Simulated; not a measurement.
# Ru4Ga4, PBE: a self-consistent calculation at fixed positions

Program: an electronic-structure code (development build), plane waves with its own PAW datasets. The cell is a known structure type with other elements put in, at an estimated volume. It was generated, and needn't be a real material.

## Input

Lengths are in Å, energies in eV and positions fractional. Keys for the starting density, mixing and convergence are left out.

```yaml
crystal:
  lattice:
    - [4.871048, 0.0, 0.0]
    - [0.0, 4.871048, 0.0]
    - [0.0, 0.0, 4.871048]
  atoms:
    - { symbol: Ru, position: [0.3924, 0.3924, 0.3924] }
    - { symbol: Ru, position: [0.1076, 0.6076, 0.8924] }
    - { symbol: Ru, position: [0.8924, 0.1076, 0.6076] }
    - { symbol: Ru, position: [0.6076, 0.8924, 0.1076] }
    - { symbol: Ga, position: [0.09295, 0.09295, 0.09295] }
    - { symbol: Ga, position: [0.40705, 0.90705, 0.59295] }
    - { symbol: Ga, position: [0.59295, 0.40705, 0.90705] }
    - { symbol: Ga, position: [0.90705, 0.59295, 0.40705] }
kpoints:
  mp_grid: { grid: [4, 4, 4], shift: [0.5, 0.5, 0.5] }
magnetization:
  spin_polarized: false
scf:
  occupations: { method: fermi_dirac }
  lower_state_search: "off"
hamiltonian:
  pseudopotentials: { kind: paw }
  xc: pbe
basis:
  ecutwfc: 420
```

## Result

- Free energy: -38648.5803 eV per cell, -4831.0725 eV per atom (its zero depends on the PAW datasets)
- Energy extrapolated to zero smearing: -38648.4782 eV per cell
- Valence electrons: 116
- k-points at the start of the run: 4
- Spin: not polarised

Electrons near each atom are the smooth valence density's integral over a sphere (radii in Å: Ru 1.40, Ga 1.40). The spheres may overlap, only waves up to 11 Å⁻¹ are summed, and the values aren't ionic charges.

| Atom | Electrons |
|---|---|
| Ru 1 | 15.23 |
| Ru 2 | 15.23 |
| Ru 3 | 15.23 |
| Ru 4 | 15.23 |
| Ga 5 | 12.43 |
| Ga 6 | 12.43 |
| Ga 7 | 12.43 |
| Ga 8 | 12.43 |

Long-wave Fourier components of the smooth valence density, as the integral over the cell of the density times exp(-iG·r), in electrons:

| h k l | d, Å | Re | Im |
|---|---|---|---|
| 0 1 1 | 3.444 | 0.00 | 3.23 |
| 0 1 -1 | 3.444 | 0.00 | 3.23 |
| 1 0 1 | 3.444 | 0.00 | 3.23 |
| 1 0 -1 | 3.444 | 0.00 | -3.23 |
| 1 1 0 | 3.444 | 0.00 | 3.23 |
| 1 -1 0 | 3.444 | 0.00 | 3.23 |
| 1 1 1 | 2.812 | 3.14 | 14.8 |
| 1 1 -1 | 2.812 | 3.14 | -14.8 |
| 1 -1 1 | 2.812 | 3.14 | -14.8 |
| 1 -1 -1 | 2.812 | 3.14 | 14.8 |
| 0 0 2 | 2.436 | 19.1 | 0.00 |
| 0 2 0 | 2.436 | 19.1 | 0.00 |
| 2 0 0 | 2.436 | 19.1 | 0.00 |
| 0 1 2 | 2.178 | 0.00 | -42.7 |

This state isn't known to be the ground state.
